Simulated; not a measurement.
# Nd4, PBE: a self-consistent calculation at fixed positions

Program: an electronic-structure code (development build), plane waves with its own PAW datasets. The cell matches entry 9008526 of the Crystallography Open Database, at 0.989 times its volume per atom.

## Input

Lengths are in Å, energies in eV and positions fractional. Keys for the starting density, mixing and convergence are left out.

```yaml
crystal:
  lattice:
    - [1.821946, 3.1557, 0.0]
    - [-1.821946, 3.1557, 0.0]
    - [0.0, 0.0, 11.754018]
  atoms:
    - { symbol: Nd, position: [0.0, 0.0, 0.0] }
    - { symbol: Nd, position: [0.0, 0.0, 0.5] }
    - { symbol: Nd, position: [0.33333, 0.33334, 0.75] }
    - { symbol: Nd, position: [0.66666, 0.66667, 0.25] }
kpoints:
  mp_grid: { grid: [6, 6, 2], shift: [0.0, 0.0, 0.0] }
magnetization:
  spin_polarized: false
scf:
  occupations: { method: fermi_dirac }
  lower_state_search: "off"
hamiltonian:
  pseudopotentials: { kind: paw }
  xc: pbe
basis:
  ecutwfc: 420
```

## Result

- Free energy: -29317.5425 eV per cell, -7329.3856 eV per atom (its zero depends on the PAW datasets)
- Energy extrapolated to zero smearing: -29316.4822 eV per cell
- Valence electrons: 56
- k-points at the start of the run: 14
- Spin: not polarised

Electrons near each atom are the smooth valence density's integral over a sphere (radii in Å: Nd 1.40). The spheres may overlap, only waves up to 11 Å⁻¹ are summed, and the values aren't ionic charges.

| Atom | Electrons |
|---|---|
| Nd 1 | 11.58 |
| Nd 2 | 11.58 |
| Nd 3 | 11.57 |
| Nd 4 | 11.57 |

Long-wave Fourier components of the smooth valence density, as its integral over the cell times exp(-iG·r), in electrons:

| h k l | d, Å | Re | Im |
|---|---|---|---|
| 0 1 0 | 3.156 | 6.91 | 0.00 |
| 1 1 0 | 3.156 | 6.91 | 0.00 |
| 1 0 0 | 3.156 | 6.91 | 0.00 |
| 0 1 1 | 3.048 | 11.5 | 0.00 |
| 0 1 -1 | 3.048 | -11.5 | 0.00 |
| 1 1 1 | 3.048 | -11.5 | 0.00 |
| 1 1 -1 | 3.048 | 11.5 | 0.00 |
| 1 0 1 | 3.048 | 11.5 | 0.00 |
| 1 0 -1 | 3.048 | -11.5 | 0.00 |
| 0 0 4 | 2.938 | 25.3 | 0.00 |
| 0 1 2 | 2.780 | 17.6 | 0.00 |
| 0 1 -2 | 2.780 | 17.6 | 0.00 |
| 1 0 2 | 2.780 | 17.6 | 0.00 |
| 1 0 -2 | 2.780 | 17.6 | 0.00 |

This state isn't known to be the ground state.
